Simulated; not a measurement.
# KOsF6Cs2, PBE: a self-consistent calculation at fixed positions

Program: an electronic-structure code (development build), plane waves with its own PAW datasets. The cell is a known structure type with other elements put in, then strained and with its atoms displaced. It was generated, and needn't be a real material.

## Input

Lengths are in Å, energies in eV and positions fractional. Keys for the starting density, mixing and convergence are left out.

```yaml
crystal:
  lattice:
    - [-0.017306, 4.529207, 4.624537]
    - [4.537301, 0.010251, 4.59698]
    - [4.60478, 4.569129, -0.057228]
  atoms:
    - { symbol: K, position: [0.496674, 0.561556, 0.450276] }
    - { symbol: Os, position: [0.018225, 0.96284, 0.980613] }
    - { symbol: F, position: [0.810956, 0.223506, 0.191093] }
    - { symbol: F, position: [0.185578, 0.86341, 0.214732] }
    - { symbol: F, position: [0.209683, 0.754555, 0.820378] }
    - { symbol: F, position: [0.76243, 0.246288, 0.812619] }
    - { symbol: F, position: [0.260698, 0.1826, 0.749911] }
    - { symbol: F, position: [0.738183, 0.825994, 0.199112] }
    - { symbol: Cs, position: [0.191082, 0.259327, 0.247171] }
    - { symbol: Cs, position: [0.669929, 0.816619, 0.772839] }
kpoints:
  mp_grid: { grid: [4, 4, 4], shift: [0.5, 0.5, 0.5] }
magnetization:
  spin_polarized: false
scf:
  occupations: { method: gaussian, width: 0.0309 }
  lower_state_search: "off"
hamiltonian:
  pseudopotentials: { kind: paw }
  xc: pbe
basis:
  ecutwfc: 420
```

## Result

- Free energy: -29116.1148 eV per cell, -2911.6115 eV per atom (its zero depends on the PAW datasets)
- Energy extrapolated to zero smearing: -29116.1076 eV per cell
- Valence electrons: 85
- k-points at the start of the run: 32
- Spin: not polarised

Electrons near each atom are the smooth valence density's integral over a sphere (radii in Å: K 1.40, Os 1.40, F 0.96, Cs 1.40). The spheres may overlap, only waves up to 11 Å⁻¹ are summed, and the values aren't ionic charges.

| Atom | Electrons |
|---|---|
| K 1 | 7.89 |
| Os 2 | 15.78 |
| F 3 | 6.70 |
| F 4 | 6.76 |
| F 5 | 6.95 |
| F 6 | 6.70 |
| F 7 | 6.70 |
| F 8 | 6.74 |
| Cs 9 | 6.72 |
| Cs 10 | 6.73 |

Long-wave Fourier components of the smooth valence density, as its integral over the cell times exp(-iG·r), in electrons:

| h k l | d, Å | Re | Im |
|---|---|---|---|
| 0 0 1 | 5.360 | 18.3 | -0.97 |
| 1 0 0 | 5.298 | 11.3 | -1.59 |
| 1 1 1 | 5.273 | 10.7 | 2.69 |
| 0 1 0 | 5.256 | 19.5 | 3.31 |
| 1 1 0 | 4.639 | 20.7 | -5.08 |
| 0 1 1 | 4.579 | 20.7 | 2.72 |
| 1 0 1 | 4.544 | 22.5 | -1.71 |
| 1 0 -1 | 3.289 | 12.0 | 4.43 |
| 0 1 -1 | 3.256 | 13.5 | 1.57 |
| 1 1 2 | 3.243 | 12.9 | 12.8 |
| 2 1 1 | 3.236 | 10.5 | 3.13 |
| 1 2 1 | 3.229 | 9.10 | -6.43 |
| 1 -1 0 | 3.208 | 10.5 | 0.11 |
| 1 1 -1 | 2.811 | 10.0 | 3.87 |

This state isn't known to be the ground state.
